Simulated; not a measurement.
# AlFe2As2, PBE: a self-consistent calculation at fixed positions

Program: an electronic-structure code (development build), plane waves with its own PAW datasets. The cell is a known structure type with other elements put in, at an estimated volume. It was generated, and needn't be a real material.

## Input

Lengths are in Å, energies in eV and positions fractional. Keys for the starting density, mixing and convergence are left out.

```yaml
crystal:
  lattice:
    - [-2.615715, 2.587205, 0.0]
    - [0.0, 2.587205, 5.76594]
    - [2.615715, 2.587205, 0.0]
  atoms:
    - { symbol: Al, position: [0.0, 0.0, 0.0] }
    - { symbol: Fe, position: [0.75, 0.5, 0.25] }
    - { symbol: Fe, position: [0.25, 0.5, 0.75] }
    - { symbol: As, position: [0.6388, 0.7224, 0.6388] }
    - { symbol: As, position: [0.3612, 0.2776, 0.3612] }
kpoints:
  mp_grid: { grid: [5, 3, 5], shift: [0.0, 0.0, 0.0] }
magnetization:
  spin_polarized: false
scf:
  occupations: { method: methfessel_paxton, width: 0.0339 }
  lower_state_search: "off"
hamiltonian:
  pseudopotentials: { kind: paw }
  xc: pbe
basis:
  ecutwfc: 420
```

## Result

- Free energy: -19209.4364 eV per cell, -3841.8873 eV per atom (its zero depends on the PAW datasets)
- Energy extrapolated to zero smearing: -19209.4358 eV per cell
- Valence electrons: 65
- k-points at the start of the run: 24
- Spin: not polarised

Electrons near each atom are the smooth valence density's integral over a sphere (radii in Å: Al 1.40, Fe 1.40, As 1.40). The spheres may overlap, only waves up to 11 Å⁻¹ are summed, and the values aren't ionic charges.

| Atom | Electrons |
|---|---|
| Al 1 | 1.71 |
| Fe 2 | 16.50 |
| Fe 3 | 16.50 |
| As 4 | 14.66 |
| As 5 | 14.66 |

Long-wave Fourier components of the smooth valence density, as its integral over the cell times exp(-iG·r), in electrons:

| h k l | d, Å | Re | Im |
|---|---|---|---|
| 0 1 0 | 5.766 | -31.7 | 0.00 |
| 0 0 1 | 3.505 | -13.4 | 0.00 |
| 0 1 1 | 3.505 | -13.4 | 0.00 |
| 1 0 0 | 3.505 | -13.4 | 0.00 |
| 1 1 0 | 3.505 | -13.4 | 0.00 |
| 0 2 0 | 2.883 | 4.41 | 0.00 |
| 0 1 -1 | 2.658 | 16.2 | 0.00 |
| 0 2 1 | 2.658 | 16.2 | 0.00 |
| 1 2 0 | 2.658 | 16.2 | 0.00 |
| 1 -1 0 | 2.658 | 16.2 | 0.00 |
| 1 0 -1 | 2.616 | -2.64 | 0.00 |
| 1 1 1 | 2.587 | -2.66 | 0.00 |
| 1 1 -1 | 2.382 | 16.8 | 0.00 |
| 1 -1 -1 | 2.382 | 16.8 | 0.00 |

This state isn't known to be the ground state.
